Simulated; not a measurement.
# I4La4, PBE: a self-consistent calculation at fixed positions

Program: an electronic-structure code (development build), plane waves with its own PAW datasets. The cell is strained, with displaced atoms. It was generated, and needn't be a real material.

## Input

Lengths are in Å, energies in eV and positions fractional. Keys for the starting density, mixing and convergence are left out.

```yaml
crystal:
  lattice:
    - [5.953528, 3.434353, 0.003402]
    - [-1.985311, 3.435742, -0.002807]
    - [0.007673, -0.003582, 9.807707]
  atoms:
    - { symbol: I, position: [0.213213, 0.428574, 0.233877] }
    - { symbol: I, position: [0.68129, 0.084638, 0.305227] }
    - { symbol: I, position: [0.321903, 0.035752, 0.769584] }
    - { symbol: I, position: [0.783682, 0.510994, 0.763969] }
    - { symbol: La, position: [0.045553, 0.971934, 0.965374] }
    - { symbol: La, position: [0.551796, 0.461614, 0.0182] }
    - { symbol: La, position: [0.985134, 0.986888, 0.458924] }
    - { symbol: La, position: [0.47045, 0.567432, 0.497565] }
kpoints:
  mp_grid: { grid: [3, 5, 2], shift: [0.5, 0.5, 0.5] }
magnetization:
  spin_polarized: false
scf:
  occupations: { method: fermi_dirac }
  lower_state_search: "off"
hamiltonian:
  pseudopotentials: { kind: paw }
  xc: pbe
basis:
  ecutwfc: 420
```

## Result

- Free energy: -55057.0357 eV per cell, -6882.1295 eV per atom (its zero depends on the PAW datasets)
- Energy extrapolated to zero smearing: -55056.9479 eV per cell
- Valence electrons: 112
- k-points at the start of the run: 15
- Spin: not polarised

Electrons near each atom are the smooth valence density's integral over a sphere (radii in Å: I 1.40, La 1.40). The spheres may overlap, only waves up to 11 Å⁻¹ are summed, and the values aren't ionic charges.

| Atom | Electrons |
|---|---|
| I 1 | 15.18 |
| I 2 | 15.34 |
| I 3 | 15.24 |
| I 4 | 15.18 |
| La 5 | 8.34 |
| La 6 | 8.28 |
| La 7 | 8.39 |
| La 8 | 8.30 |

Long-wave Fourier components of the smooth valence density, as its integral over the cell times exp(-iG·r), in electrons:

| h k l | d, Å | Re | Im |
|---|---|---|---|
| 0 0 1 | 9.808 | -0.43 | -0.81 |
| 1 0 0 | 6.873 | -6.09 | -0.28 |
| 1 0 1 | 5.631 | 0.11 | -5.35 |
| 1 0 -1 | 5.626 | 3.90 | -4.91 |
| 0 0 2 | 4.904 | -23.3 | 17.1 |
| 1 0 2 | 3.994 | -5.29 | 3.55 |
| 1 0 -2 | 3.990 | 11.0 | 0.03 |
| 0 1 0 | 3.968 | -0.18 | -11.1 |
| 0 1 -1 | 3.680 | 4.73 | -2.82 |
| 0 1 1 | 3.677 | -13.5 | -0.58 |
| 1 -1 0 | 3.438 | 6.39 | -6.63 |
| 2 0 0 | 3.437 | -17.4 | -3.01 |
| 1 1 0 | 3.435 | 3.11 | -0.90 |
| 0 0 3 | 3.269 | -0.53 | -7.13 |

This state isn't known to be the ground state.
